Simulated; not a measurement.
# SrF2, r2SCAN: a self-consistent calculation at fixed positions

Program: an electronic-structure code (development build), plane waves with its own PAW datasets. The cell is disordered. It was generated, and needn't be a real material.

## Input

Lengths are in Å, energies in eV and positions fractional. Keys for the starting density, mixing and convergence are left out.

```yaml
crystal:
  lattice:
    - [3.831063, 0.469194, 0.288359]
    - [0.536949, 4.035917, 1.00292]
    - [0.900812, -0.023466, 3.548764]
  atoms:
    - { symbol: Sr, position: [0.56927, 0.221796, 0.248556] }
    - { symbol: F, position: [0.301097, 0.696037, 0.717821] }
    - { symbol: F, position: [0.82323, 0.760498, 0.798403] }
kpoints:
  mp_grid: { grid: [5, 5, 5], shift: [0.0, 0.0, 0.5] }
magnetization:
  spin_polarized: false
scf:
  occupations: { method: fermi_dirac }
  lower_state_search: "off"
hamiltonian:
  pseudopotentials: { kind: paw }
  xc: r2scan
basis:
  ecutwfc: 500
```

## Result

- Free energy: -5176.0543 eV per cell, -1725.3514 eV per atom (its zero depends on the PAW datasets)
- Energy extrapolated to zero smearing: -5176.0433 eV per cell
- Valence electrons: 24
- k-points at the start of the run: 63
- Spin: not polarised

Electrons near each atom are the smooth valence density's integral over a sphere (radii in Å: Sr 1.40, F 0.96). The spheres may overlap, only waves up to 11 Å⁻¹ are summed, and the values aren't ionic charges.

| Atom | Electrons |
|---|---|
| Sr 1 | 7.94 |
| F 2 | 6.75 |
| F 3 | 6.76 |

Long-wave Fourier components of the smooth valence density, as the integral over the cell of the density times exp(-iG·r), in electrons:

| h k l | d, Å | Re | Im |
|---|---|---|---|
| 0 1 0 | 3.973 | -0.62 | 6.34 |
| 1 0 0 | 3.602 | -4.49 | 2.12 |
| 0 0 1 | 3.411 | 0.64 | 6.17 |
| 1 1 0 | 2.975 | 1.93 | 7.34 |
| 1 0 1 | 2.889 | 3.30 | 7.15 |
| 0 1 1 | 2.873 | -14.0 | -1.65 |
| 1 1 1 | 2.801 | -0.93 | 0.54 |
| 1 -1 0 | 2.441 | -1.33 | -1.69 |
| 0 1 -1 | 2.374 | 12.5 | 2.31 |
| 1 0 -1 | 2.202 | -0.68 | -1.03 |
| 1 -1 1 | 2.046 | -1.30 | 0.93 |
| 0 2 0 | 1.987 | -9.05 | -2.72 |
| 1 2 1 | 1.954 | -1.03 | -7.28 |
| 1 -1 -1 | 1.928 | 4.35 | -2.59 |

This state isn't known to be the ground state.
